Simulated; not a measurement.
# Re2Ti2, r2SCAN: a self-consistent calculation at fixed positions

Program: an electronic-structure code (development build), plane waves with its own PAW datasets. The cell is strained, with displaced atoms. It was generated, and needn't be a real material.

## Input

Lengths are in Å, energies in eV and positions fractional. Keys for the starting density, mixing and convergence are left out.

```yaml
crystal:
  lattice:
    - [6.348231, 0.002161, -0.000969]
    - [0.001081, 3.174985, 0.000611]
    - [-0.000485, 0.000611, 3.175535]
  atoms:
    - { symbol: Re, position: [0.99313, 0.039736, 0.951838] }
    - { symbol: Re, position: [0.504513, 0.94123, 0.051773] }
    - { symbol: Ti, position: [0.232294, 0.491222, 0.406746] }
    - { symbol: Ti, position: [0.752325, 0.504694, 0.43233] }
kpoints:
  mp_grid: { grid: [3, 6, 6], shift: [0.0, 0.5, 0.5] }
magnetization:
  spin_polarized: false
scf:
  occupations: { method: cold, width: 0.0245 }
  lower_state_search: "off"
hamiltonian:
  pseudopotentials: { kind: paw }
  xc: r2scan
basis:
  ecutwfc: 500
```

## Result

- Free energy: -26770.8387 eV per cell, -6692.7097 eV per atom (its zero depends on the PAW datasets)
- Energy extrapolated to zero smearing: -26770.8387 eV per cell
- Valence electrons: 54
- k-points at the start of the run: 54
- Spin: not polarised

Electrons near each atom are the smooth valence density's integral over a sphere (radii in Å: Re 1.40, Ti 1.40). The spheres may overlap, only waves up to 11 Å⁻¹ are summed, and the values aren't ionic charges.

| Atom | Electrons |
|---|---|
| Re 1 | 13.74 |
| Re 2 | 13.70 |
| Ti 3 | 11.21 |
| Ti 4 | 11.31 |

Long-wave Fourier components of the smooth valence density, as its integral over the cell times exp(-iG·r), in electrons:

| h k l | d, Å | Re | Im |
|---|---|---|---|
| 1 0 0 | 6.348 | 1.32 | 1.00 |
| 0 0 1 | 3.175 | 3.32 | -7.66 |
| 0 1 0 | 3.175 | 1.39 | 0.81 |
| 2 0 0 | 3.174 | 2.42 | -1.22 |
| 1 1 0 | 2.840 | -1.19 | -4.33 |
| 1 0 -1 | 2.840 | 0.31 | -4.40 |
| 1 0 1 | 2.840 | -1.64 | 4.28 |
| 1 -1 0 | 2.839 | -0.01 | 5.27 |
| 0 1 1 | 2.246 | 20.5 | 5.93 |
| 2 1 0 | 2.245 | 21.5 | 1.97 |
| 2 0 -1 | 2.245 | 20.8 | -4.09 |
| 0 1 -1 | 2.245 | 18.7 | -4.56 |
| 2 0 1 | 2.245 | 19.1 | 6.12 |
| 2 -1 0 | 2.244 | 21.1 | 0.47 |

This state isn't known to be the ground state.
